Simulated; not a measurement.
# Bi2Mn2Se2, B3LYP: a self-consistent calculation at fixed positions

Program: an electronic-structure code (development build), plane waves with its own PAW datasets. The cell is a known structure type with other elements put in, at an estimated volume. It was generated, and needn't be a real material.

## Input

Lengths are in Å, energies in eV and positions fractional. Keys for the starting density, mixing and convergence are left out.

```yaml
crystal:
  lattice:
    - [3.882222, 0.0, 0.0]
    - [0.0, 3.882222, 0.0]
    - [0.0, 0.0, 8.669245]
  atoms:
    - { symbol: Bi, position: [0.0, 0.0, 0.0] }
    - { symbol: Bi, position: [0.5, 0.5, 0.0] }
    - { symbol: Mn, position: [0.0, 0.5, 0.268], spin: 4.5 }
    - { symbol: Mn, position: [0.5, 0.0, 0.732], spin: 4.5 }
    - { symbol: Se, position: [0.0, 0.5, 0.618] }
    - { symbol: Se, position: [0.5, 0.0, 0.382] }
kpoints:
  mp_grid: { grid: [3, 3, 1], shift: [0, 0, 0] }
magnetization:
  spin_polarized: true
scf:
  occupations: { method: fermi_dirac }
  lower_state_search: full
hamiltonian:
  pseudopotentials: { kind: paw }
  xc: b3lyp
basis:
  ecutwfc: 420
```

## Result

The hybrid ran on the mesh above. Its free energy and density were then corrected to a 5×5×2 mesh, by adding the change that a BLYP run showed between the two meshes.

- Free energy: -43588.4141 eV per cell, -7264.7357 eV per atom (its zero depends on the PAW datasets)
- Valence electrons: 92
- Spin: collinear
- Total spin moment of the cell: about 7.9 μB

Electrons near each atom are the smooth valence density's integral over a sphere (radii in Å: Bi 1.40, Mn 1.40, Se 1.40). The spheres may overlap, only waves up to 11 Å⁻¹ are summed, and the values aren't ionic charges. The spin moments are the program's own, from other spheres that don't overlap.

| Atom | Electrons | Spin moment, μB |
|---|---|---|
| Bi 1 | 13.27 | -0.09 |
| Bi 2 | 13.27 | -0.09 |
| Mn 3 | 13.81 | 4.37 |
| Mn 4 | 13.81 | 4.37 |
| Se 5 | 14.92 | -0.21 |
| Se 6 | 14.92 | -0.21 |

Long-wave Fourier components of the smooth valence density, as its integral over the cell times exp(-iG·r), in electrons:

| h k l | d, Å | Re | Im |
|---|---|---|---|
| 0 0 1 | 8.669 | 1.68 | 0.00 |
| 0 0 2 | 4.335 | -0.20 | 0.00 |
| 0 1 1 | 3.543 | 0.00 | 6.09 |
| 0 1 -1 | 3.543 | 0.00 | -6.09 |
| 1 0 1 | 3.543 | 0.00 | -6.09 |
| 1 0 -1 | 3.543 | 0.00 | 6.09 |
| 0 1 2 | 2.892 | 0.00 | 16.8 |
| 0 1 -2 | 2.892 | 0.00 | -16.8 |
| 1 0 2 | 2.892 | 0.00 | -16.8 |
| 1 0 -2 | 2.892 | 0.00 | 16.8 |
| 0 0 3 | 2.890 | 34.7 | 0.00 |
| 1 1 0 | 2.745 | -25.7 | 0.00 |
| 1 -1 0 | 2.745 | -25.7 | 0.00 |
| 1 1 1 | 2.617 | 30.2 | 0.00 |

This state isn't known to be the ground state.
